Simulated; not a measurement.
# Y2Lu2Se6, PBE: a self-consistent calculation at fixed positions

Program: an electronic-structure code (development build), plane waves with its own PAW datasets. The cell is a known structure type with other elements put in, at an estimated volume. It was generated, and needn't be a real material.

## Input

Lengths are in Å, energies in eV and positions fractional. Keys for the starting density, mixing and convergence are left out.

```yaml
crystal:
  lattice:
    - [3.92462, 0.0, 0.0]
    - [1.96231, -6.367267, 0.0]
    - [0.0, 0.0, -9.666527]
  atoms:
    - { symbol: "Y", position: [0.74823, 0.50354, 0.75] }
    - { symbol: "Y", position: [0.25177, 0.49646, 0.25] }
    - { symbol: Lu, position: [0.0, 0.0, 0.0] }
    - { symbol: Lu, position: [0.0, 0.0, 0.5] }
    - { symbol: Se, position: [0.35622, 0.28756, 0.93766] }
    - { symbol: Se, position: [0.64378, 0.71244, 0.43766] }
    - { symbol: Se, position: [0.64378, 0.71244, 0.06234] }
    - { symbol: Se, position: [0.35622, 0.28756, 0.56234] }
    - { symbol: Se, position: [0.08646, 0.82708, 0.75] }
    - { symbol: Se, position: [0.91354, 0.17292, 0.25] }
kpoints:
  mp_grid: { grid: [5, 3, 2], shift: [0.0, 0.0, 0.0] }
magnetization:
  spin_polarized: false
scf:
  occupations: { method: cold, width: 0.0591 }
  lower_state_search: "off"
hamiltonian:
  pseudopotentials: { kind: paw }
  xc: pbe
basis:
  ecutwfc: 420
```

## Result

- Free energy: -69994.6616 eV per cell, -6999.4662 eV per atom (its zero depends on the PAW datasets)
- Energy extrapolated to zero smearing: -69994.6616 eV per cell
- Valence electrons: 168
- k-points at the start of the run: 16
- Spin: not polarised

Electrons near each atom are the smooth valence density's integral over a sphere (radii in Å: Y 1.40, Lu 1.40, Se 1.40). The spheres may overlap, only waves up to 11 Å⁻¹ are summed, and the values aren't ionic charges.

| Atom | Electrons |
|---|---|
| Y 1 | 8.75 |
| Y 2 | 8.75 |
| Lu 3 | 22.98 |
| Lu 4 | 22.98 |
| Se 5 | 15.16 |
| Se 6 | 15.16 |
| Se 7 | 15.16 |
| Se 8 | 15.16 |
| Se 9 | 15.28 |
| Se 10 | 15.28 |

Long-wave Fourier components of the smooth valence density, as its integral over the cell times exp(-iG·r), in electrons:

| h k l | d, Å | Re | Im |
|---|---|---|---|
| 0 1 0 | 6.367 | 27.2 | 0.00 |
| 0 1 1 | 5.317 | -4.44 | 0.00 |
| 0 1 -1 | 5.317 | 4.44 | 0.00 |
| 0 0 2 | 4.833 | 37.8 | 0.00 |
| 0 1 2 | 3.850 | 31.9 | 0.00 |
| 0 1 -2 | 3.850 | 31.9 | 0.00 |
| 1 0 0 | 3.751 | 28.6 | 0.00 |
| 1 1 0 | 3.751 | 28.6 | 0.00 |
| 1 0 1 | 3.497 | 14.7 | 0.00 |
| 1 0 -1 | 3.497 | -14.7 | 0.00 |
| 1 1 1 | 3.497 | -14.7 | 0.00 |
| 1 1 -1 | 3.497 | 14.7 | 0.00 |
| 0 2 0 | 3.184 | -6.76 | 0.00 |
| 0 2 1 | 3.024 | -25.3 | 0.00 |

This state isn't known to be the ground state.
